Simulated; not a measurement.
# Cr6Ga2, r2SCANh: a self-consistent calculation at fixed positions

Program: an electronic-structure code (development build), plane waves with its own PAW datasets. The cell is strained, with displaced atoms. It was generated, and needn't be a real material.

## Input

Lengths are in Å, energies in eV and positions fractional. Keys for the starting density, mixing and convergence are left out.

```yaml
crystal:
  lattice:
    - [4.728759, 0.039796, 0.000418]
    - [0.039796, 4.812526, 0.018152]
    - [0.000418, 0.018152, 4.664296]
  atoms:
    - { symbol: Cr, position: [0.198977, 0.028623, 0.456213] }
    - { symbol: Cr, position: [0.472808, 0.747532, 0.02212] }
    - { symbol: Cr, position: [0.754339, 0.005471, 0.534416] }
    - { symbol: Cr, position: [0.550074, 0.221829, 0.03213] }
    - { symbol: Cr, position: [0.00407, 0.48347, 0.780364] }
    - { symbol: Cr, position: [0.989038, 0.455589, 0.227673] }
    - { symbol: Ga, position: [0.997653, 0.018264, 0.983477] }
    - { symbol: Ga, position: [0.445769, 0.472563, 0.47287] }
kpoints:
  mp_grid: { grid: [2, 2, 2], shift: [0, 0, 0] }
magnetization:
  spin_polarized: false
scf:
  occupations: { method: fermi_dirac }
hamiltonian:
  pseudopotentials: { kind: paw }
  xc: r2scanh
basis:
  ecutwfc: 500
```

## Result

The hybrid ran on the mesh above. Its free energy and density were then corrected to a 4×4×4 mesh, by adding the change that an r2SCAN run showed between the two meshes.

- Free energy: -27864.5412 eV per cell, -3483.0676 eV per atom (its zero depends on the PAW datasets)
- Valence electrons: 110
- k-points at the start of the run: 8
- Spin: not polarised

Electrons near each atom are the smooth valence density's integral over a sphere (radii in Å: Cr 1.40, Ga 1.40). The spheres may overlap, only waves up to 11 Å⁻¹ are summed, and the values aren't ionic charges.

| Atom | Electrons |
|---|---|
| Cr 1 | 13.84 |
| Cr 2 | 13.50 |
| Cr 3 | 13.67 |
| Cr 4 | 13.73 |
| Cr 5 | 13.78 |
| Cr 6 | 13.92 |
| Ga 7 | 12.83 |
| Ga 8 | 12.55 |

Long-wave Fourier components of the smooth valence density, as its integral over the cell times exp(-iG·r), in electrons:

| h k l | d, Å | Re | Im |
|---|---|---|---|
| 0 1 0 | 4.812 | 2.35 | -10.0 |
| 1 0 0 | 4.728 | 5.41 | -0.78 |
| 0 0 1 | 4.664 | 4.35 | -5.49 |
| 1 1 0 | 3.401 | 3.85 | -0.32 |
| 0 1 1 | 3.362 | -5.07 | 3.80 |
| 1 -1 0 | 3.345 | -2.27 | 8.64 |
| 0 1 -1 | 3.336 | 0.79 | 0.80 |
| 1 0 1 | 3.321 | -4.61 | 9.11 |
| 1 0 -1 | 3.320 | 3.39 | -0.87 |
| 1 1 1 | 2.755 | -5.97 | -7.36 |
| 1 1 -1 | 2.741 | 4.49 | -4.35 |
| 1 -1 -1 | 2.725 | -8.77 | 0.71 |
| 1 -1 1 | 2.711 | -15.7 | -0.77 |
| 0 2 0 | 2.406 | 29.6 | 0.39 |

This state isn't known to be the ground state.
